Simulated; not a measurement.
# Eu4Se4PtAl2, LDA: a self-consistent calculation at fixed positions

Program: an electronic-structure code (development build), plane waves with its own PAW datasets. The cell is a stack of two films. It was generated, and needn't be a real material.

## Input

Lengths are in Å, energies in eV and positions fractional. Keys for the starting density, mixing and convergence are left out.

```yaml
crystal:
  lattice:
    - [4.053604, 0.123855, 0.000405]
    - [-2.134063, -3.726601, -0.037116]
    - [0.001774, 0.186608, 19.812096]
  atoms:
    - { symbol: Eu, position: [0.263415, 0.660446, 0.140863] }
    - { symbol: Eu, position: [0.72634, 0.364857, 0.362738] }
    - { symbol: Eu, position: [0.992134, 0.030582, 0.555689] }
    - { symbol: Eu, position: [0.429349, 0.802643, 0.754288] }
    - { symbol: Se, position: [0.751404, 0.49524, 0.057818] }
    - { symbol: Se, position: [0.991243, 0.068919, 0.250124] }
    - { symbol: Se, position: [0.361081, 0.75699, 0.462835] }
    - { symbol: Se, position: [0.748255, 0.439235, 0.656473] }
    - { symbol: Pt, position: [0.780662, 0.388085, 0.902901] }
    - { symbol: Al, position: [0.414138, 0.668759, 0.950638] }
    - { symbol: Al, position: [0.078125, 0.046176, 0.857196] }
kpoints:
  mp_grid: { grid: [5, 5, 1], shift: [0.0, 0.5, 0.5] }
magnetization:
  spin_polarized: false
scf:
  occupations: { method: gaussian, width: 0.0836 }
  lower_state_search: "off"
hamiltonian:
  pseudopotentials: { kind: paw }
  xc: lda
basis:
  ecutwfc: 420
```

## Result

- Free energy: -69052.9644 eV per cell, -6277.5422 eV per atom (its zero depends on the PAW datasets)
- Energy extrapolated to zero smearing: -69052.5249 eV per cell
- Valence electrons: 156
- k-points at the start of the run: 13
- Spin: not polarised

Electrons near each atom are the smooth valence density's integral over a sphere (radii in Å: Eu 1.40, Se 1.40, Pt 1.40, Al 1.40). The spheres may overlap, only waves up to 11 Å⁻¹ are summed, and the values aren't ionic charges.

| Atom | Electrons |
|---|---|
| Eu 1 | 14.86 |
| Eu 2 | 14.69 |
| Eu 3 | 14.74 |
| Eu 4 | 14.74 |
| Se 5 | 15.14 |
| Se 6 | 14.95 |
| Se 7 | 15.10 |
| Se 8 | 15.03 |
| Pt 9 | 17.19 |
| Al 10 | 2.11 |
| Al 11 | 2.27 |

Long-wave Fourier components of the smooth valence density, as its integral over the cell times exp(-iG·r), in electrons:

| h k l | d, Å | Re | Im |
|---|---|---|---|
| 0 0 1 | 19.809 | -5.79 | -1.80 |
| 0 0 2 | 9.905 | 1.98 | -6.56 |
| 0 0 3 | 6.603 | -3.90 | -3.17 |
| 0 0 4 | 4.952 | -7.84 | 4.12 |
| 0 0 5 | 3.962 | -19.4 | -2.53 |
| 0 1 0 | 3.659 | -19.9 | 3.99 |
| 1 -1 0 | 3.636 | -25.9 | -8.81 |
| 0 1 -1 | 3.611 | -19.7 | 1.47 |
| 0 1 1 | 3.586 | -25.2 | -5.64 |
| 1 -1 1 | 3.582 | -0.61 | -19.1 |
| 1 -1 -1 | 3.570 | -14.2 | -1.88 |
| 1 0 0 | 3.456 | 5.35 | 22.3 |
| 0 1 -2 | 3.454 | -24.5 | 0.47 |
| 1 -1 2 | 3.423 | -1.60 | -25.0 |

This state isn't known to be the ground state.
